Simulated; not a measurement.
# CsCl, a composed functional with spin-orbit coupling: a self-consistent calculation at fixed positions

Program: an electronic-structure code (development build), plane waves with its own PAW datasets. The cell is strained, with displaced atoms. It was generated, and needn't be a real material.

## Input

Lengths are in Å, energies in eV and positions fractional. Keys for the starting density, mixing and convergence are left out.

```yaml
crystal:
  lattice:
    - [0.007604, 3.597128, 3.72763]
    - [3.576884, 0.066, 3.669233]
    - [3.60197, 3.563818, 0.040914]
  atoms:
    - { symbol: Cs, position: [0.923333, 0.992134, 0.061775] }
    - { symbol: Cl, position: [0.52096, 0.443813, 0.507677] }
kpoints:
  mp_grid: { grid: [3, 3, 3], shift: [0, 0, 0] }
magnetization:
  noncollinear: true
  spin_orbit: true
scf:
  occupations: { method: fermi_dirac }
hamiltonian:
  pseudopotentials: { kind: paw_fr }
  xc: { exchange: pbe, correlation: pbe, exx: { coeff: 0.125 } }
basis:
  ecutwfc: 420
```

## Result

The hybrid ran on the mesh above. Its free energy and density were then corrected to a 4×5×4 mesh, by adding the change that a PBE run showed between the two meshes.

- Free energy: -6757.8633 eV per cell, -3378.9317 eV per atom (its zero depends on the PAW datasets)
- Valence electrons: 16
- k-points at the start of the run: 14
- Spin: spinor wavefunctions, with every site's spin moment under 0.01 μB

Electrons near each atom are the smooth valence density's integral over a sphere (radii in Å: Cs 1.40, Cl 1.28). The spheres may overlap, only waves up to 11 Å⁻¹ are summed, and the values aren't ionic charges.

| Atom | Electrons |
|---|---|
| Cs 1 | 6.69 |
| Cl 2 | 6.21 |

Long-wave Fourier components of the smooth valence density, as its integral over the cell times exp(-iG·r), in electrons:

| h k l | d, Å | Re | Im |
|---|---|---|---|
| 1 1 1 | 4.204 | -0.16 | -0.18 |
| 1 0 0 | 4.191 | -0.70 | 2.96 |
| 0 0 1 | 4.141 | -0.56 | -1.60 |
| 0 1 0 | 4.102 | 0.09 | -1.50 |
| 1 1 0 | 3.677 | 8.13 | 3.15 |
| 0 1 1 | 3.586 | 8.13 | 0.00 |
| 1 0 1 | 3.546 | 8.35 | -0.42 |
| 2 1 1 | 2.588 | 4.41 | 1.32 |
| 1 0 -1 | 2.574 | 4.01 | 1.33 |
| 1 2 1 | 2.561 | 4.28 | 1.73 |
| 1 1 2 | 2.533 | 4.47 | -0.14 |
| 0 1 -1 | 2.518 | 4.10 | 1.82 |
| 1 -1 0 | 2.510 | 3.98 | -0.41 |
| 2 1 0 | 2.223 | -1.24 | 0.84 |

This state isn't known to be the ground state.
